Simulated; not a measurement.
# Re2Y, PBE: a self-consistent calculation at fixed positions

Program: an electronic-structure code (development build), plane waves with its own PAW datasets. The cell is a known structure type with other elements put in, then strained and with its atoms displaced. It was generated, and needn't be a real material.

## Input

Lengths are in Å, energies in eV and positions fractional. Keys for the starting density, mixing and convergence are left out.

```yaml
crystal:
  lattice:
    - [-0.011346, 4.233922, 0.011879]
    - [4.002373, -0.011346, 0.096012]
    - [1.878052, 2.096756, -4.955638]
  atoms:
    - { symbol: Re, position: [0.791436, 0.283603, 0.491934] }
    - { symbol: Re, position: [0.292258, 0.75475, 0.491116] }
    - { symbol: "Y", position: [0.995772, 0.07517, 0.9946] }
kpoints:
  mp_grid: { grid: [5, 5, 4], shift: [0.0, 0.0, 0.0] }
magnetization:
  spin_polarized: false
scf:
  occupations: { method: gaussian, width: 0.0218 }
hamiltonian:
  pseudopotentials: { kind: paw }
  xc: pbe
basis:
  ecutwfc: 420
```

## Result

- Free energy: -25580.8963 eV per cell, -8526.9654 eV per atom (its zero depends on the PAW datasets)
- Energy extrapolated to zero smearing: -25580.8952 eV per cell
- Valence electrons: 41
- k-points at the start of the run: 51
- Spin: not polarised

Electrons near each atom are the smooth valence density's integral over a sphere (radii in Å: Re 1.40, Y 1.40). The spheres may overlap, only waves up to 11 Å⁻¹ are summed, and the values aren't ionic charges.

| Atom | Electrons |
|---|---|
| Re 1 | 13.26 |
| Re 2 | 13.24 |
| Y 3 | 8.76 |

Long-wave Fourier components of the smooth valence density, as its integral over the cell times exp(-iG·r), in electrons:

| h k l | d, Å | Re | Im |
|---|---|---|---|
| 0 0 1 | 5.005 | -15.7 | -1.00 |
| 1 0 0 | 3.908 | 6.66 | 0.20 |
| 1 0 1 | 3.891 | 6.68 | 0.40 |
| 0 1 0 | 3.776 | 3.92 | -2.74 |
| 0 1 1 | 3.654 | 7.56 | -2.81 |
| 1 -1 0 | 2.916 | -11.1 | 4.71 |
| 1 1 1 | 2.899 | -10.1 | 3.03 |
| 1 0 -1 | 2.628 | 4.40 | -0.08 |
| 0 1 -1 | 2.624 | 5.08 | -2.28 |
| 1 0 2 | 2.613 | 4.31 | 0.37 |
| 1 -1 1 | 2.553 | 17.0 | 1.02 |
| 1 1 0 | 2.551 | 16.2 | -6.84 |
| 0 1 2 | 2.504 | 2.47 | -1.54 |
| 0 0 2 | 2.503 | 16.6 | 1.63 |

This state isn't known to be the ground state.
